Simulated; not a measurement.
# SrPt3S2, LDA with spin-orbit coupling: a self-consistent calculation at fixed positions

Program: an electronic-structure code (development build), plane waves with its own PAW datasets. The cell is a known structure type with other elements put in, at an estimated volume. It was generated, and needn't be a real material.

## Input

Lengths are in Å, energies in eV and positions fractional. Keys for the starting density, mixing and convergence are left out.

```yaml
crystal:
  lattice:
    - [5.891456, 0.0, 0.0]
    - [-2.945728, 5.102156, 0.0]
    - [0.0, 0.0, 4.051059]
  atoms:
    - { symbol: Sr, position: [0.0, 0.0, 0.0] }
    - { symbol: Pt, position: [0.5, 0.0, 0.5] }
    - { symbol: Pt, position: [0.5, 0.5, 0.5] }
    - { symbol: Pt, position: [0.0, 0.5, 0.5] }
    - { symbol: S, position: [0.66667, 0.33333, 0.0] }
    - { symbol: S, position: [0.33333, 0.66667, 0.0] }
kpoints:
  mp_grid: { grid: [4, 4, 5], shift: [0.0, 0.0, 0.5] }
magnetization:
  noncollinear: true
  spin_orbit: true
scf:
  occupations: { method: fermi_dirac }
hamiltonian:
  pseudopotentials: { kind: paw_fr }
  xc: lda
basis:
  ecutwfc: 420
```

## Result

- Free energy: -42020.8070 eV per cell, -7003.4678 eV per atom (its zero depends on the PAW datasets)
- Energy extrapolated to zero smearing: -42020.7401 eV per cell
- Valence electrons: 76
- k-points at the start of the run: 12
- Spin: spinor wavefunctions, with every site's spin moment under 0.01 μB

Electrons near each atom are the smooth valence density's integral over a sphere (radii in Å: Sr 1.40, Pt 1.40, S 1.32). The spheres may overlap, only waves up to 11 Å⁻¹ are summed, and the values aren't ionic charges.

| Atom | Electrons |
|---|---|
| Sr 1 | 7.95 |
| Pt 2 | 16.83 |
| Pt 3 | 16.83 |
| Pt 4 | 16.83 |
| S 5 | 5.25 |
| S 6 | 5.25 |

Long-wave Fourier components of the smooth valence density, as its integral over the cell times exp(-iG·r), in electrons:

| h k l | d, Å | Re | Im |
|---|---|---|---|
| 1 0 0 | 5.102 | -12.2 | 0.00 |
| 1 -1 0 | 5.102 | -12.2 | 0.00 |
| 0 1 0 | 5.102 | -12.2 | 0.00 |
| 0 0 1 | 4.051 | -26.8 | 0.00 |
| 0 1 1 | 3.173 | 13.4 | 0.00 |
| 0 1 -1 | 3.173 | 13.4 | 0.00 |
| 1 0 1 | 3.173 | 13.4 | 0.00 |
| 1 0 -1 | 3.173 | 13.4 | 0.00 |
| 1 -1 1 | 3.173 | 13.4 | 0.00 |
| 1 -1 -1 | 3.173 | 13.4 | 0.00 |
| 1 1 0 | 2.946 | -1.45 | 0.00 |
| 2 -1 0 | 2.946 | -1.45 | 0.00 |
| 1 -2 0 | 2.946 | -1.45 | 0.00 |
| 2 0 0 | 2.551 | 29.1 | 0.00 |

This state isn't known to be the ground state.
